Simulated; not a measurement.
# Pd6Nd2, r2SCAN: a self-consistent calculation at fixed positions

Program: an electronic-structure code (development build), plane waves with its own PAW datasets. The cell is disordered. It was generated, and needn't be a real material.

## Input

Lengths are in Å, energies in eV and positions fractional. Keys for the starting density, mixing and convergence are left out.

```yaml
crystal:
  lattice:
    - [6.720594, -0.734307, -1.003828]
    - [1.094477, 3.243563, 0.26281]
    - [1.374956, -1.044373, 6.642712]
  atoms:
    - { symbol: Pd, position: [0.723791, 0.169082, 0.937093] }
    - { symbol: Pd, position: [0.626264, 0.703494, 0.190734] }
    - { symbol: Pd, position: [0.282135, 0.079566, 0.305865] }
    - { symbol: Pd, position: [0.271281, 0.645912, 0.594131] }
    - { symbol: Pd, position: [0.46537, 0.775768, 0.870784] }
    - { symbol: Pd, position: [0.585294, 0.216662, 0.454419] }
    - { symbol: Nd, position: [0.051442, 0.575169, 0.041855] }
    - { symbol: Nd, position: [0.863406, 0.604451, 0.622074] }
kpoints:
  mp_grid: { grid: [3, 5, 3], shift: [0.5, 0.5, 0.0] }
magnetization:
  spin_polarized: false
scf:
  occupations: { method: fermi_dirac }
  lower_state_search: standard
hamiltonian:
  pseudopotentials: { kind: paw }
  xc: r2scan
basis:
  ecutwfc: 500
```

## Result

- Free energy: -56599.8029 eV per cell, -7074.9754 eV per atom (its zero depends on the PAW datasets)
- Energy extrapolated to zero smearing: -56599.4120 eV per cell
- Valence electrons: 136
- k-points at the start of the run: 23
- Spin: not polarised

Electrons near each atom are the smooth valence density's integral over a sphere (radii in Å: Pd 1.40, Nd 1.40). The spheres may overlap, only waves up to 11 Å⁻¹ are summed, and the values aren't ionic charges.

| Atom | Electrons |
|---|---|
| Pd 1 | 17.70 |
| Pd 2 | 17.68 |
| Pd 3 | 17.44 |
| Pd 4 | 17.44 |
| Pd 5 | 17.47 |
| Pd 6 | 17.57 |
| Nd 7 | 11.59 |
| Nd 8 | 11.67 |

Long-wave Fourier components of the smooth valence density, as its integral over the cell times exp(-iG·r), in electrons:

| h k l | d, Å | Re | Im |
|---|---|---|---|
| 0 0 1 | 6.845 | 0.28 | -2.85 |
| 1 0 0 | 6.677 | -31.1 | 5.50 |
| 1 0 1 | 4.966 | 0.51 | 22.9 |
| 1 0 -1 | 4.612 | 5.92 | 11.3 |
| 0 0 2 | 3.422 | 11.4 | 5.20 |
| 0 1 0 | 3.363 | -1.87 | 13.1 |
| 2 0 0 | 3.339 | -13.9 | -11.3 |
| 1 1 0 | 3.281 | -0.92 | -3.41 |
| 1 0 2 | 3.141 | 1.06 | -10.7 |
| 2 0 1 | 3.092 | -8.54 | -3.08 |
| 0 1 -1 | 3.043 | 13.3 | 17.7 |
| 0 1 1 | 2.994 | -6.23 | -1.83 |
| 1 1 1 | 2.977 | -12.6 | 5.59 |
| 1 0 -2 | 2.958 | 6.25 | 29.5 |

This state isn't known to be the ground state.
